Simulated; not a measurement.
# Cu4Cl4O8, PBE +U: a self-consistent calculation at fixed positions

Program: an electronic-structure code (development build), plane waves with its own PAW datasets. The cell is a known structure type with other elements put in, at an estimated volume. It was generated, and needn't be a real material.

## Input

Lengths are in Å, energies in eV and positions fractional. Keys for the starting density, mixing and convergence are left out.

```yaml
crystal:
  lattice:
    - [3.34751418, 0.0, 0.0]
    - [-1.67375709, 2.89903472, 0.0]
    - [0.0, 0.0, 23.74889593]
  atoms:
    - { symbol: Cu, position: [0.3333, 0.6667, 0.125] }
    - { symbol: Cu, position: [0.3333, 0.6667, 0.625] }
    - { symbol: Cu, position: [0.6666, 0.3333, 0.375] }
    - { symbol: Cu, position: [0.6666, 0.3333, 0.875] }
    - { symbol: Cl, position: [0.0, 0.0, 0.0] }
    - { symbol: Cl, position: [0.0, 0.0, 0.5] }
    - { symbol: Cl, position: [0.0, 0.0, 0.25] }
    - { symbol: Cl, position: [0.0, 0.0, 0.75] }
    - { symbol: O, position: [0.3333, 0.6667, 0.044705] }
    - { symbol: O, position: [0.3333, 0.6667, 0.544705] }
    - { symbol: O, position: [0.6666, 0.3333, 0.294705] }
    - { symbol: O, position: [0.6666, 0.3333, 0.794705] }
    - { symbol: O, position: [0.3333, 0.6667, 0.205295] }
    - { symbol: O, position: [0.3333, 0.6667, 0.705295] }
    - { symbol: O, position: [0.6667, 0.3334, 0.455295] }
    - { symbol: O, position: [0.6667, 0.3334, 0.955295] }
kpoints:
  mp_grid: { grid: [6, 6, 1], shift: [0.0, 0.0, 0.5] }
magnetization:
  spin_polarized: true
scf:
  occupations: { method: fermi_dirac }
hamiltonian:
  pseudopotentials: { kind: paw }
  xc: pbe
  hubbard:
    projectors: all-electron-ortho-atomic
    sites: [{ species: Cu, l: d, u_eff: 6.13 }]
basis:
  ecutwfc: 420
```

## Result

- Free energy: -35323.1901 eV per cell, -2207.6994 eV per atom (its zero depends on the PAW datasets)
- Energy extrapolated to zero smearing: -35323.0241 eV per cell
- Valence electrons: 152
- k-points at the start of the run: 20
- Spin: collinear, with every site's spin moment under 0.01 μB

Electrons near each atom are the smooth valence density's integral over a sphere (radii in Å: Cu 1.40, Cl 1.28, O 0.95). The spheres may overlap, only waves up to 11 Å⁻¹ are summed, and the values aren't ionic charges.

| Atom | Electrons |
|---|---|
| Cu 1 | 18.61 |
| Cu 2 | 18.61 |
| Cu 3 | 18.61 |
| Cu 4 | 18.61 |
| Cl 5 | 5.93 |
| Cl 6 | 5.93 |
| Cl 7 | 5.93 |
| Cl 8 | 5.93 |
| O 9 | 5.42 |
| O 10 | 5.42 |
| O 11 | 5.42 |
| O 12 | 5.42 |
| O 13 | 5.42 |
| O 14 | 5.42 |
| O 15 | 5.42 |
| O 16 | 5.42 |

Long-wave Fourier components of the smooth valence density, as its integral over the cell times exp(-iG·r), in electrons:

| h k l | d, Å | Re | Im |
|---|---|---|---|
| 0 0 4 | 5.937 | -28.1 | 0.00 |
| 0 0 8 | 2.969 | 49.0 | 0.00 |
| 0 1 0 | 2.899 | -33.1 | 0.00 |
| 1 0 0 | 2.899 | -33.1 | -0.01 |
| 1 -1 0 | 2.899 | -33.1 | -0.01 |
| 0 1 2 | 2.816 | 64.4 | 0.00 |
| 0 1 -2 | 2.816 | -64.4 | 0.00 |
| 1 0 2 | 2.816 | -64.4 | -0.02 |
| 1 0 -2 | 2.816 | 64.4 | 0.02 |
| 1 -1 2 | 2.816 | 64.4 | 0.02 |
| 1 -1 -2 | 2.816 | -64.4 | -0.02 |
| 0 1 4 | 2.605 | 31.0 | 0.00 |
| 0 1 -4 | 2.605 | 31.0 | 0.00 |
| 1 0 4 | 2.605 | 31.0 | 0.01 |

This state isn't known to be the ground state.
